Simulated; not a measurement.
# O2NiNaMn3Ru3As3, LDA: a self-consistent calculation at fixed positions

Program: an electronic-structure code (development build), plane waves with its own PAW datasets. The cell is a stack of two films. It was generated, and needn't be a real material.

## Input

Lengths are in Å, energies in eV and positions fractional. Keys for the starting density, mixing and convergence are left out.

```yaml
crystal:
  lattice:
    - [3.099994, -0.022708, -0.001636]
    - [-0.044699, 6.201061, -0.013694]
    - [-0.004637, -0.019719, 8.954639]
  atoms:
    - { symbol: O, position: [0.892026, 0.896487, 0.10644] }
    - { symbol: O, position: [0.906529, 0.319906, 0.11066] }
    - { symbol: Ni, position: [0.419261, 0.108218, 0.105968] }
    - { symbol: Na, position: [0.41464, 0.611407, 0.108095] }
    - { symbol: Mn, position: [0.662575, 0.784135, 0.882878] }
    - { symbol: Mn, position: [0.65145, 0.901409, 0.461076] }
    - { symbol: Mn, position: [0.652697, 0.393131, 0.608599] }
    - { symbol: Ru, position: [0.146674, 0.456426, 0.88443] }
    - { symbol: Ru, position: [0.157004, 0.074125, 0.707246] }
    - { symbol: Ru, position: [0.150275, 0.563229, 0.365788] }
    - { symbol: As, position: [0.677101, 0.201222, 0.886389] }
    - { symbol: As, position: [0.142896, 0.702183, 0.64847] }
    - { symbol: As, position: [0.156662, 0.185039, 0.417376] }
kpoints:
  mp_grid: { grid: [6, 3, 2], shift: [0.0, 0.0, 0.0] }
magnetization:
  spin_polarized: false
scf:
  occupations: { method: fermi_dirac }
  lower_state_search: "off"
hamiltonian:
  pseudopotentials: { kind: paw }
  xc: lda
basis:
  ecutwfc: 420
```

## Result

- Free energy: -51461.2588 eV per cell, -3958.5584 eV per atom (its zero depends on the PAW datasets)
- Energy extrapolated to zero smearing: -51460.9281 eV per cell
- Valence electrons: 177
- k-points at the start of the run: 20
- Spin: not polarised

Electrons near each atom are the smooth valence density's integral over a sphere (radii in Å: O 0.95, Ni 1.38, Na 1.40, Mn 1.40, Ru 1.40, As 1.40). The spheres may overlap, only waves up to 11 Å⁻¹ are summed, and the values aren't ionic charges.

| Atom | Electrons |
|---|---|
| O 1 | 5.50 |
| O 2 | 5.54 |
| Ni 3 | 18.01 |
| Na 4 | 8.95 |
| Mn 5 | 14.59 |
| Mn 6 | 14.63 |
| Mn 7 | 14.65 |
| Ru 8 | 15.74 |
| Ru 9 | 15.50 |
| Ru 10 | 15.00 |
| As 11 | 15.32 |
| As 12 | 14.53 |
| As 13 | 14.36 |

Long-wave Fourier components of the smooth valence density, as its integral over the cell times exp(-iG·r), in electrons:

| h k l | d, Å | Re | Im |
|---|---|---|---|
| 0 0 1 | 8.955 | 2.14 | 18.6 |
| 0 1 0 | 6.200 | 3.54 | -11.1 |
| 0 1 -1 | 5.108 | 4.08 | -4.34 |
| 0 1 1 | 5.087 | 1.22 | -10.8 |
| 0 0 2 | 4.477 | 15.9 | 2.75 |
| 0 1 -2 | 3.638 | 5.21 | 5.48 |
| 0 1 2 | 3.622 | 2.20 | -9.63 |
| 0 2 0 | 3.100 | -3.82 | -16.5 |
| 1 0 0 | 3.100 | -3.60 | -9.98 |
| 0 0 3 | 2.985 | -8.67 | -18.0 |
| 0 2 -1 | 2.934 | 5.18 | 1.52 |
| 1 0 -1 | 2.930 | -5.58 | 3.38 |
| 1 0 1 | 2.928 | -23.1 | 12.7 |
| 0 2 1 | 2.926 | -15.9 | -17.6 |

This state isn't known to be the ground state.
